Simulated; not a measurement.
# Ga2Rb2Ge4K4, r2SCAN: a self-consistent calculation at fixed positions

Program: an electronic-structure code (development build), plane waves with its own PAW datasets. The cell is a known structure type with other elements put in, then strained and with its atoms displaced. It was generated, and needn't be a real material.

## Input

Lengths are in Å, energies in eV and positions fractional. Keys for the starting density, mixing and convergence are left out.

```yaml
crystal:
  lattice:
    - [-0.049031, -0.015407, 6.784351]
    - [6.977305, -0.057782, -0.050221]
    - [3.449625, 7.6094, -3.43464]
  atoms:
    - { symbol: Ga, position: [0.730605, 0.507186, 0.981857] }
    - { symbol: Ga, position: [0.244281, 0.485317, 0.002566] }
    - { symbol: Rb, position: [0.238883, 0.981417, 0.998393] }
    - { symbol: Rb, position: [0.744433, 0.00177, 0.017266] }
    - { symbol: Ge, position: [0.60908, 0.618304, 0.166653] }
    - { symbol: Ge, position: [0.445451, 0.381337, 0.829916] }
    - { symbol: Ge, position: [0.916576, 0.756715, 0.83583] }
    - { symbol: Ge, position: [0.099222, 0.220123, 0.204126] }
    - { symbol: K, position: [0.841511, 0.407489, 0.651325] }
    - { symbol: K, position: [0.133961, 0.605628, 0.31143] }
    - { symbol: K, position: [0.71801, 0.013544, 0.387278] }
    - { symbol: K, position: [0.361043, 0.939279, 0.653041] }
kpoints:
  mp_grid: { grid: [3, 3, 3], shift: [0.5, 0.0, 0.5] }
magnetization:
  spin_polarized: false
scf:
  occupations: { method: fermi_dirac }
  lower_state_search: "off"
hamiltonian:
  pseudopotentials: { kind: paw }
  xc: r2scan
basis:
  ecutwfc: 500
```

## Result

- Free energy: -37516.0750 eV per cell, -3126.3396 eV per atom (its zero depends on the PAW datasets)
- Energy extrapolated to zero smearing: -37515.9352 eV per cell
- Valence electrons: 136
- k-points at the start of the run: 14
- Spin: not polarised

Electrons near each atom are the smooth valence density's integral over a sphere (radii in Å: Ga 1.40, Rb 1.40, Ge 1.40, K 1.40). The spheres may overlap, only waves up to 11 Å⁻¹ are summed, and the values aren't ionic charges.

| Atom | Electrons |
|---|---|
| Ga 1 | 12.28 |
| Ga 2 | 12.03 |
| Rb 3 | 7.60 |
| Rb 4 | 7.63 |
| Ge 5 | 12.91 |
| Ge 6 | 12.98 |
| Ge 7 | 13.01 |
| Ge 8 | 12.84 |
| K 9 | 7.84 |
| K 10 | 7.86 |
| K 11 | 7.80 |
| K 12 | 7.81 |

Long-wave Fourier components of the smooth valence density, as its integral over the cell times exp(-iG·r), in electrons:

| h k l | d, Å | Re | Im |
|---|---|---|---|
| 0 0 1 | 7.630 | 44.9 | -0.31 |
| 0 1 0 | 6.385 | -22.8 | 3.11 |
| 0 1 1 | 6.305 | -24.3 | 0.37 |
| 1 0 -1 | 6.210 | 0.17 | 6.01 |
| 1 0 0 | 6.188 | 1.55 | 4.93 |
| 1 -1 -1 | 4.899 | -3.79 | -0.77 |
| 1 1 0 | 4.829 | -6.26 | -1.10 |
| 0 1 -1 | 4.143 | -17.0 | 4.78 |
| 1 -1 0 | 4.138 | 18.9 | -3.84 |
| 1 1 -1 | 4.108 | 16.7 | -1.19 |
| 1 -1 -2 | 4.107 | -20.5 | -2.61 |
| 1 0 -2 | 4.079 | -2.96 | 0.81 |
| 0 1 2 | 4.078 | -4.83 | 0.33 |
| 1 0 1 | 4.060 | -5.87 | -6.46 |

This state isn't known to be the ground state.
